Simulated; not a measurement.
# Sn4Pr2Ni4, r2SCAN: a self-consistent calculation at fixed positions

Program: an electronic-structure code (development build), plane waves with its own PAW datasets. The cell is strained, with displaced atoms. It was generated, and needn't be a real material.

## Input

Lengths are in Å, energies in eV and positions fractional. Keys for the starting density, mixing and convergence are left out.

```yaml
crystal:
  lattice:
    - [-2.155285, 6.5622, 5.004642]
    - [4.341244, -0.010394, 0.027045]
    - [2.134496, 2.14213, -4.954353]
  atoms:
    - { symbol: Sn, position: [0.184628, 0.441552, 0.465031] }
    - { symbol: Sn, position: [0.68528, 0.411351, 0.879748] }
    - { symbol: Sn, position: [0.331857, 0.698489, 0.076513] }
    - { symbol: Sn, position: [0.802832, 0.599492, 0.539318] }
    - { symbol: Pr, position: [0.007456, 0.059553, 0.954517] }
    - { symbol: Pr, position: [0.478328, 0.975813, 0.52114] }
    - { symbol: Ni, position: [0.375259, 0.223858, 0.876004] }
    - { symbol: Ni, position: [0.886879, 0.198244, 0.430945] }
    - { symbol: Ni, position: [0.112424, 0.682985, 0.642928] }
    - { symbol: Ni, position: [0.640612, 0.840559, 0.132115] }
kpoints:
  mp_grid: { grid: [3, 5, 4], shift: [0.5, 0.5, 0.0] }
magnetization:
  spin_polarized: false
scf:
  occupations: { method: cold, width: 0.0179 }
  lower_state_search: standard
hamiltonian:
  pseudopotentials: { kind: paw }
  xc: r2scan
basis:
  ecutwfc: 500
```

## Result

- Free energy: -61429.2959 eV per cell, -6142.9296 eV per atom (its zero depends on the PAW datasets)
- Energy extrapolated to zero smearing: -61429.2959 eV per cell
- Valence electrons: 154
- k-points at the start of the run: 31
- Spin: not polarised

Electrons near each atom are the smooth valence density's integral over a sphere (radii in Å: Sn 1.40, Pr 1.40, Ni 1.38). The spheres may overlap, only waves up to 11 Å⁻¹ are summed, and the values aren't ionic charges.

| Atom | Electrons |
|---|---|
| Sn 1 | 13.01 |
| Sn 2 | 12.76 |
| Sn 3 | 12.76 |
| Sn 4 | 12.96 |
| Pr 5 | 10.42 |
| Pr 6 | 10.45 |
| Ni 7 | 18.05 |
| Ni 8 | 17.86 |
| Ni 9 | 18.26 |
| Ni 10 | 17.83 |

Long-wave Fourier components of the smooth valence density, as its integral over the cell times exp(-iG·r), in electrons:

| h k l | d, Å | Re | Im |
|---|---|---|---|
| 1 0 0 | 8.010 | 1.03 | 0.12 |
| 0 0 1 | 5.250 | -6.46 | 12.2 |
| 1 0 -1 | 4.980 | -45.8 | -8.12 |
| 2 0 0 | 4.005 | -9.97 | 1.83 |
| 0 1 0 | 3.998 | -5.01 | 2.08 |
| 1 0 1 | 3.971 | -17.6 | 1.36 |
| 1 -1 -1 | 3.961 | -16.0 | -4.94 |
| 1 -1 0 | 3.824 | -11.9 | 10.2 |
| 0 1 1 | 3.794 | 23.2 | -11.4 |
| 2 0 -1 | 3.639 | -2.86 | -6.05 |
| 1 1 0 | 3.372 | -7.34 | 3.03 |
| 2 -1 -1 | 3.349 | 4.33 | -8.62 |
| 2 -1 0 | 3.081 | -9.01 | 16.9 |
| 1 1 1 | 3.066 | -9.95 | -2.35 |

This state isn't known to be the ground state.
